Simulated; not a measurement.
# F2La2S2, LDA: a self-consistent calculation at fixed positions

Program: an electronic-structure code (development build), plane waves with its own PAW datasets. The cell is strained, with displaced atoms. It was generated, and needn't be a real material.

## Input

Lengths are in Å, energies in eV and positions fractional. Keys for the starting density, mixing and convergence are left out.

```yaml
crystal:
  lattice:
    - [4.010362, 0.019508, -0.000379]
    - [0.019508, 3.941434, -0.012117]
    - [-0.000655, -0.020904, 6.921603]
  atoms:
    - { symbol: F, position: [0.710084, 0.28482, 0.008402] }
    - { symbol: F, position: [0.18481, 0.711964, 0.998943] }
    - { symbol: La, position: [0.295619, 0.279542, 0.225685] }
    - { symbol: La, position: [0.774538, 0.761309, 0.734345] }
    - { symbol: S, position: [0.256798, 0.205492, 0.661528] }
    - { symbol: S, position: [0.780816, 0.734169, 0.344959] }
kpoints:
  mp_grid: { grid: [5, 5, 3], shift: [0.5, 0.5, 0.5] }
magnetization:
  spin_polarized: false
scf:
  occupations: { method: fermi_dirac }
  lower_state_search: "off"
hamiltonian:
  pseudopotentials: { kind: paw }
  xc: lda
basis:
  ecutwfc: 420
```

## Result

- Free energy: -15491.5154 eV per cell, -2581.9192 eV per atom (its zero depends on the PAW datasets)
- Energy extrapolated to zero smearing: -15491.5153 eV per cell
- Valence electrons: 48
- k-points at the start of the run: 38
- Spin: not polarised

Electrons near each atom are the smooth valence density's integral over a sphere (radii in Å: F 0.96, La 1.40, S 1.32). The spheres may overlap, only waves up to 11 Å⁻¹ are summed, and the values aren't ionic charges.

| Atom | Electrons |
|---|---|
| F 1 | 6.70 |
| F 2 | 6.69 |
| La 3 | 8.23 |
| La 4 | 8.25 |
| S 5 | 5.46 |
| S 6 | 5.47 |

Long-wave Fourier components of the smooth valence density, as its integral over the cell times exp(-iG·r), in electrons:

| h k l | d, Å | Re | Im |
|---|---|---|---|
| 0 0 1 | 6.921 | 8.16 | -0.14 |
| 1 0 0 | 4.010 | 0.75 | 0.43 |
| 0 1 0 | 3.941 | -2.76 | 0.21 |
| 1 0 -1 | 3.470 | 4.04 | -2.63 |
| 1 0 1 | 3.470 | -3.43 | 0.59 |
| 0 0 2 | 3.461 | -0.67 | -2.91 |
| 0 1 -1 | 3.434 | 1.47 | -3.82 |
| 0 1 1 | 3.416 | -7.71 | 0.97 |
| 1 1 0 | 2.825 | -2.02 | 5.46 |
| 1 -1 0 | 2.797 | 1.73 | -5.40 |
| 1 0 -2 | 2.620 | 4.41 | -0.52 |
| 1 0 2 | 2.620 | -2.35 | 1.02 |
| 1 1 -1 | 2.619 | 9.88 | 4.09 |
| 1 1 1 | 2.611 | 12.4 | 3.04 |

This state isn't known to be the ground state.
